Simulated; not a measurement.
# Ge4Se4, a composed functional: a self-consistent calculation at fixed positions

Program: an electronic-structure code (development build), plane waves with its own PAW datasets. The cell is a known structure type with other elements put in, at an estimated volume, with no exact symmetry. It was generated, and needn't be a real material.

## Input

Lengths are in Å, energies in eV and positions fractional. Keys for the starting density, mixing and convergence are left out.

```yaml
crystal:
  lattice:
    - [10.79381949, -0.17779413, 0.15326793]
    - [-0.06210891, 3.7432539, -0.11268097]
    - [0.0631013, -0.13280254, 4.57563598]
  atoms:
    - { symbol: Ge, position: [0.376989, 0.248025, 0.176738] }
    - { symbol: Ge, position: [0.123193, 0.768194, 0.677865] }
    - { symbol: Ge, position: [0.867839, 0.263176, 0.318371] }
    - { symbol: Ge, position: [0.623514, 0.727936, 0.85121] }
    - { symbol: Se, position: [0.145205, 0.261805, 0.122557] }
    - { symbol: Se, position: [0.366034, 0.741677, 0.599329] }
    - { symbol: Se, position: [0.642828, 0.257208, 0.401412] }
    - { symbol: Se, position: [0.862368, 0.741533, 0.891666] }
kpoints:
  mp_grid: { grid: [2, 5, 4], shift: [0.0, 0.5, 0.5] }
magnetization:
  spin_polarized: false
scf:
  occupations: { method: fermi_dirac, width: 0.0291 }
  lower_state_search: "off"
hamiltonian:
  pseudopotentials: { kind: paw }
  xc:
    exchange: { pbe: { weight: 1.0, kappa: 0.774, mu: 0.2015 } }
    correlation: { pbe: { weight: 1.0, beta: 0.0835 } }
basis:
  ecutwfc: 420
```

## Result

- Free energy: -38951.2794 eV per cell, -4868.9099 eV per atom (its zero depends on the PAW datasets)
- Energy extrapolated to zero smearing: -38951.2789 eV per cell
- Valence electrons: 120
- k-points at the start of the run: 20
- Spin: not polarised

Electrons near each atom are the smooth valence density's integral over a sphere (radii in Å: Ge 1.40, Se 1.40). The spheres may overlap, only waves up to 11 Å⁻¹ are summed, and the values aren't ionic charges.

| Atom | Electrons |
|---|---|
| Ge 1 | 12.62 |
| Ge 2 | 12.52 |
| Ge 3 | 12.65 |
| Ge 4 | 12.53 |
| Se 5 | 14.98 |
| Se 6 | 14.99 |
| Se 7 | 15.03 |
| Se 8 | 14.97 |

Long-wave Fourier components of the smooth valence density, as its integral over the cell times exp(-iG·r), in electrons:

| h k l | d, Å | Re | Im |
|---|---|---|---|
| 1 0 0 | 10.787 | -0.99 | 0.64 |
| 2 0 0 | 5.393 | -10.7 | 0.52 |
| 0 0 1 | 4.568 | 0.37 | -2.05 |
| 1 0 1 | 4.247 | 10.3 | 1.54 |
| 1 0 -1 | 4.167 | 11.3 | 0.55 |
| 0 1 0 | 3.737 | -3.76 | -0.17 |
| 3 0 0 | 3.595 | -1.86 | -1.58 |
| 1 -1 0 | 3.566 | 0.84 | -2.74 |
| 2 0 1 | 3.532 | 7.39 | 2.01 |
| 1 1 0 | 3.497 | 1.10 | -1.87 |
| 2 0 -1 | 3.441 | -7.04 | -3.18 |
| 2 -1 0 | 3.119 | 5.25 | -3.60 |
| 2 1 0 | 3.027 | -3.91 | 2.89 |
| 0 1 -1 | 2.979 | 59.2 | 1.19 |

This state isn't known to be the ground state.
